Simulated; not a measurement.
# Na4I2Cl2, PBE: a self-consistent calculation at fixed positions

Program: an electronic-structure code (development build), plane waves with its own PAW datasets. The cell is a known structure type with other elements put in, then strained and with its atoms displaced. It was generated, and needn't be a real material.

## Input

Lengths are in Å, energies in eV and positions fractional. Keys for the starting density, mixing and convergence are left out.

```yaml
crystal:
  lattice:
    - [4.435472, 0.001202, -0.033455]
    - [0.00205, 7.61536, 0.027146]
    - [-0.055208, -2.584538, 7.360334]
  atoms:
    - { symbol: Na, position: [0.976221, 0.739362, 0.219748] }
    - { symbol: Na, position: [0.473697, 0.782924, 0.76866] }
    - { symbol: Na, position: [0.042504, 0.190914, 0.776823] }
    - { symbol: Na, position: [0.539521, 0.205305, 0.21175] }
    - { symbol: I, position: [0.524506, 0.50352, 0.013304] }
    - { symbol: I, position: [0.001554, 0.469461, 0.483529] }
    - { symbol: Cl, position: [0.007862, 0.946685, 0.010645] }
    - { symbol: Cl, position: [0.498489, 0.057062, 0.518443] }
kpoints:
  mp_grid: { grid: [4, 3, 3], shift: [0.0, 0.5, 0.5] }
magnetization:
  spin_polarized: false
scf:
  occupations: { method: fermi_dirac }
  lower_state_search: "off"
hamiltonian:
  pseudopotentials: { kind: paw }
  xc: pbe
basis:
  ecutwfc: 420
```

## Result

- Free energy: -23141.8772 eV per cell, -2892.7346 eV per atom (its zero depends on the PAW datasets)
- Energy extrapolated to zero smearing: -23141.8772 eV per cell
- Valence electrons: 84
- k-points at the start of the run: 19
- Spin: not polarised

Electrons near each atom are the smooth valence density's integral over a sphere (radii in Å: Na 1.40, I 1.40, Cl 1.28). The spheres may overlap, only waves up to 11 Å⁻¹ are summed, and the values aren't ionic charges.

| Atom | Electrons |
|---|---|
| Na 1 | 8.26 |
| Na 2 | 8.15 |
| Na 3 | 8.16 |
| Na 4 | 8.18 |
| I 5 | 15.18 |
| I 6 | 15.13 |
| Cl 7 | 6.22 |
| Cl 8 | 6.18 |

Long-wave Fourier components of the smooth valence density, as its integral over the cell times exp(-iG·r), in electrons:

| h k l | d, Å | Re | Im |
|---|---|---|---|
| 0 0 1 | 7.369 | 5.77 | -2.41 |
| 0 1 0 | 7.194 | -12.4 | -2.08 |
| 0 1 -1 | 6.279 | 0.79 | 0.76 |
| 0 1 1 | 4.467 | 0.85 | 11.2 |
| 1 0 0 | 4.435 | 0.13 | 1.34 |
| 0 1 -2 | 3.828 | -20.6 | -1.51 |
| 1 0 -1 | 3.825 | -20.6 | 3.50 |
| 1 -1 0 | 3.783 | -1.25 | -3.52 |
| 1 0 1 | 3.775 | -8.61 | 0.43 |
| 1 1 0 | 3.768 | -1.22 | -1.52 |
| 0 2 -1 | 3.754 | -1.67 | 0.19 |
| 0 0 2 | 3.684 | 5.68 | -3.15 |
| 1 1 -1 | 3.638 | 4.12 | -0.81 |
| 1 -1 1 | 3.607 | 6.06 | -1.05 |

This state isn't known to be the ground state.
